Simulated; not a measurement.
# BaTiO3, B3LYP: a self-consistent calculation at fixed positions

Program: an electronic-structure code (development build), plane waves with its own PAW datasets. The cell matches entry 9016638 of the Crystallography Open Database, at 1.006 times its volume per atom.

## Input

Lengths are in Å, energies in eV and positions fractional. Keys for the starting density, mixing and convergence are left out.

```yaml
crystal:
  lattice:
    - [-3.99603001, 0.0, 0.0]
    - [0.0, -2.84369137, 2.8512076]
    - [0.0, 2.84369137, 2.8512076]
  atoms:
    - { symbol: Ba, position: [0.0, 0.0, 0.0] }
    - { symbol: Ti, position: [0.5, 0.5169, 0.5169], spin: 1.0 }
    - { symbol: O, position: [0.0, 0.401, 0.401] }
    - { symbol: O, position: [0.5, 0.9926, 0.5046] }
    - { symbol: O, position: [0.5, 0.5046, 0.9926] }
kpoints:
  mp_grid: { grid: [3, 3, 3], shift: [0, 0, 0] }
magnetization:
  spin_polarized: true
scf:
  occupations: { method: cold, width: 0.0844 }
hamiltonian:
  pseudopotentials: { kind: paw }
  xc: b3lyp
basis:
  ecutwfc: 420
```

## Result

The hybrid ran on the mesh above. Its free energy and density were then corrected to a 5×5×5 mesh, by adding the change that a BLYP run showed between the two meshes.

- Free energy: -10186.3231 eV per cell, -2037.2646 eV per atom (its zero depends on the PAW datasets)
- Valence electrons: 40
- k-points at the start of the run: 8
- Spin: collinear, with every site's spin moment under 0.01 μB

Electrons near each atom are the smooth valence density's integral over a sphere (radii in Å: Ba 1.40, Ti 1.40, O 0.95). The spheres may overlap, only waves up to 11 Å⁻¹ are summed, and the values aren't ionic charges.

| Atom | Electrons |
|---|---|
| Ba 1 | 7.52 |
| Ti 2 | 11.45 |
| O 3 | 5.74 |
| O 4 | 5.74 |
| O 5 | 5.74 |

Long-wave Fourier components of the smooth valence density, as its integral over the cell times exp(-iG·r), in electrons:

| h k l | d, Å | Re | Im |
|---|---|---|---|
| 0 0 1 | 4.027 | -7.45 | -1.73 |
| 0 1 0 | 4.027 | -7.45 | -1.73 |
| 1 0 0 | 3.996 | -8.47 | 0.00 |
| 0 1 1 | 2.851 | 2.40 | 2.59 |
| 0 1 -1 | 2.844 | 5.54 | 0.00 |
| 1 0 1 | 2.837 | 6.28 | -3.64 |
| 1 0 -1 | 2.837 | 6.28 | 3.64 |
| 1 1 0 | 2.837 | 6.28 | -3.64 |
| 1 -1 0 | 2.837 | 6.28 | 3.64 |
| 1 1 1 | 2.321 | 4.87 | 4.89 |
| 1 -1 -1 | 2.321 | 4.87 | -4.89 |
| 1 1 -1 | 2.317 | 7.17 | 0.00 |
| 1 -1 1 | 2.317 | 7.17 | 0.00 |
| 0 0 2 | 2.013 | 12.8 | 2.08 |

This state isn't known to be the ground state. A hybrid can settle in a wrong state on a partly filled d or f shell, so these values are doubtful.
